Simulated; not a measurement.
# Cu2F4, r2SCAN: a self-consistent calculation at fixed positions

Program: an electronic-structure code (development build), plane waves with its own PAW datasets. The cell is a known structure type with other elements put in, at an estimated volume. It was generated, and needn't be a real material.

## Input

Lengths are in Å, energies in eV and positions fractional. Keys for the starting density, mixing and convergence are left out.

```yaml
crystal:
  lattice:
    - [4.86588642, 0.0, 0.0]
    - [0.0, 4.86588642, 0.0]
    - [0.0, 0.0, 3.3053242]
  atoms:
    - { symbol: Cu, position: [0.0, 0.0, 0.0] }
    - { symbol: Cu, position: [0.5, 0.5, 0.5] }
    - { symbol: F, position: [0.3053, 0.3053, 0.0] }
    - { symbol: F, position: [0.1947, 0.8053, 0.5] }
    - { symbol: F, position: [0.6947, 0.6947, 0.0] }
    - { symbol: F, position: [0.8053, 0.1947, 0.5] }
kpoints:
  mp_grid: { grid: [4, 4, 5], shift: [0.5, 0.5, 0.5] }
magnetization:
  spin_polarized: false
scf:
  occupations: { method: fermi_dirac }
  lower_state_search: "off"
hamiltonian:
  pseudopotentials: { kind: paw }
  xc: r2scan
basis:
  ecutwfc: 500
```

## Result

- Free energy: -16499.4719 eV per cell, -2749.9120 eV per atom (its zero depends on the PAW datasets)
- Energy extrapolated to zero smearing: -16499.3541 eV per cell
- Valence electrons: 66
- k-points at the start of the run: 9
- Spin: not polarised

Electrons near each atom are the smooth valence density's integral over a sphere (radii in Å: Cu 1.40, F 0.96). The spheres may overlap, only waves up to 11 Å⁻¹ are summed, and the values aren't ionic charges.

| Atom | Electrons |
|---|---|
| Cu 1 | 18.20 |
| Cu 2 | 18.20 |
| F 3 | 6.69 |
| F 4 | 6.69 |
| F 5 | 6.69 |
| F 6 | 6.69 |

Long-wave Fourier components of the smooth valence density, as its integral over the cell times exp(-iG·r), in electrons:

| h k l | d, Å | Re | Im |
|---|---|---|---|
| 1 1 0 | 3.441 | 32.9 | 0.00 |
| 1 -1 0 | 3.441 | 32.9 | 0.00 |
| 0 1 1 | 2.734 | 20.6 | 0.00 |
| 0 1 -1 | 2.734 | 20.6 | 0.00 |
| 1 0 1 | 2.734 | 20.6 | 0.00 |
| 1 0 -1 | 2.734 | 20.6 | 0.00 |
| 0 2 0 | 2.433 | 11.4 | 0.00 |
| 2 0 0 | 2.433 | 11.4 | 0.00 |
| 1 1 1 | 2.384 | -16.6 | 0.00 |
| 1 1 -1 | 2.384 | -16.6 | 0.00 |
| 1 -1 1 | 2.384 | 16.6 | 0.00 |
| 1 -1 -1 | 2.384 | 16.6 | 0.00 |
| 1 2 0 | 2.176 | 10.5 | 0.00 |
| 1 -2 0 | 2.176 | -10.5 | 0.00 |

This state isn't known to be the ground state.
